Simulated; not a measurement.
# CaO, a composed functional: a self-consistent calculation at fixed positions

Program: an electronic-structure code (development build), plane waves with its own PAW datasets. The cell matches entry 9006724 of the Crystallography Open Database, at 0.991 times its volume per atom.

## Input

Lengths are in Å, energies in eV and positions fractional. Keys for the starting density, mixing and convergence are left out.

```yaml
crystal:
  lattice:
    - [0.0, 2.45265411, 2.45265411]
    - [2.45265411, 0.0, 2.45265411]
    - [2.45265411, 2.45265411, 0.0]
  atoms:
    - { symbol: Ca, position: [0.0, 0.0, 0.0] }
    - { symbol: O, position: [0.5, 0.5, 0.5] }
kpoints:
  mp_grid: { grid: [6, 6, 6], shift: [0.0, 0.0, 0.0] }
magnetization:
  spin_polarized: false
scf:
  occupations: { method: fermi_dirac, width: 0.0248 }
  lower_state_search: "off"
hamiltonian:
  pseudopotentials: { kind: paw }
  xc: { exchange: { b88: 0.23, pbe: 0.77 }, correlation: vwn5 }
basis:
  ecutwfc: 420
```

## Result

- Free energy: -2418.7716 eV per cell, -1209.3858 eV per atom (its zero depends on the PAW datasets)
- Energy extrapolated to zero smearing: -2418.7716 eV per cell
- Valence electrons: 16
- k-points at the start of the run: 16
- Spin: not polarised

Electrons near each atom are the smooth valence density's integral over a sphere (radii in Å: Ca 1.40, O 0.95). The spheres may overlap, only waves up to 11 Å⁻¹ are summed, and the values aren't ionic charges.

| Atom | Electrons |
|---|---|
| Ca 1 | 8.57 |
| O 2 | 5.68 |

Long-wave Fourier components of the smooth valence density, as its integral over the cell times exp(-iG·r), in electrons:

| h k l | d, Å | Re | Im |
|---|---|---|---|
| 0 0 1 | 2.832 | 0.96 | 0.00 |
| 0 1 0 | 2.832 | 0.96 | 0.00 |
| 1 0 0 | 2.832 | 0.96 | 0.00 |
| 1 1 1 | 2.832 | 0.96 | 0.00 |
| 0 1 1 | 2.453 | 8.65 | 0.00 |
| 1 0 1 | 2.453 | 8.65 | 0.00 |
| 1 1 0 | 2.453 | 8.65 | 0.00 |
| 0 1 -1 | 1.734 | 5.17 | 0.00 |
| 1 0 -1 | 1.734 | 5.17 | 0.00 |
| 1 1 2 | 1.734 | 5.17 | 0.00 |
| 1 2 1 | 1.734 | 5.17 | 0.00 |
| 1 -1 0 | 1.734 | 5.17 | 0.00 |
| 2 1 1 | 1.734 | 5.17 | 0.00 |
| 0 1 2 | 1.479 | 0.24 | 0.00 |

This state isn't known to be the ground state.
